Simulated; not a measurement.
# Co2MoB4, r2SCAN: a self-consistent calculation at fixed positions

Program: an electronic-structure code (development build), plane waves with its own PAW datasets. The cell is strained, with displaced atoms. It was generated, and needn't be a real material.

## Input

Lengths are in Å, energies in eV and positions fractional. Keys for the starting density, mixing and convergence are left out.

```yaml
crystal:
  lattice:
    - [0.047874, -0.008204, 2.988038]
    - [3.020218, 0.003023, 0.048841]
    - [1.492344, 6.236558, -1.486683]
  atoms:
    - { symbol: Co, position: [0.172719, 0.819331, 0.365137] }
    - { symbol: Co, position: [0.867901, 0.185079, 0.632783] }
    - { symbol: Mo, position: [0.486032, 0.979546, 0.001055] }
    - { symbol: B, position: [0.338691, 0.627442, 0.752945] }
    - { symbol: B, position: [0.622518, 0.391322, 0.259288] }
    - { symbol: B, position: [0.923422, 0.568281, 0.860101] }
    - { symbol: B, position: [0.042739, 0.457619, 0.092908] }
kpoints:
  mp_grid: { grid: [6, 6, 3], shift: [0.0, 0.5, 0.0] }
magnetization:
  spin_polarized: false
scf:
  occupations: { method: cold, width: 0.0165 }
  lower_state_search: "off"
hamiltonian:
  pseudopotentials: { kind: paw }
  xc: r2scan
basis:
  ecutwfc: 500
```

## Result

- Free energy: -15855.6558 eV per cell, -2265.0937 eV per atom (its zero depends on the PAW datasets)
- Energy extrapolated to zero smearing: -15855.6558 eV per cell
- Valence electrons: 60
- k-points at the start of the run: 54
- Spin: not polarised

Electrons near each atom are the smooth valence density's integral over a sphere (radii in Å: Co 1.39, Mo 1.40, B 1.15). The spheres may overlap, only waves up to 11 Å⁻¹ are summed, and the values aren't ionic charges.

| Atom | Electrons |
|---|---|
| Co 1 | 17.12 |
| Co 2 | 17.32 |
| Mo 3 | 13.78 |
| B 4 | 3.67 |
| B 5 | 3.32 |
| B 6 | 4.31 |
| B 7 | 4.05 |

Long-wave Fourier components of the smooth valence density, as its integral over the cell times exp(-iG·r), in electrons:

| h k l | d, Å | Re | Im |
|---|---|---|---|
| 0 0 1 | 6.231 | -5.41 | 0.35 |
| 0 0 2 | 3.115 | 2.53 | 0.21 |
| 0 1 1 | 2.936 | 13.3 | 0.86 |
| 0 1 0 | 2.933 | 13.1 | 1.22 |
| 1 0 -1 | 2.908 | -1.36 | -1.92 |
| 1 0 0 | 2.901 | 7.71 | -2.47 |
| 0 1 2 | 2.445 | -14.8 | 0.26 |
| 0 1 -1 | 2.440 | -15.0 | 1.54 |
| 1 0 -2 | 2.431 | -23.2 | 2.22 |
| 1 0 1 | 2.419 | -25.4 | 2.58 |
| 1 1 0 | 2.158 | 14.7 | -3.86 |
| 1 -1 -1 | 2.090 | 14.4 | -1.92 |
| 0 0 3 | 2.077 | 20.1 | -0.15 |
| 1 1 -1 | 2.041 | -20.5 | 1.41 |

This state isn't known to be the ground state.
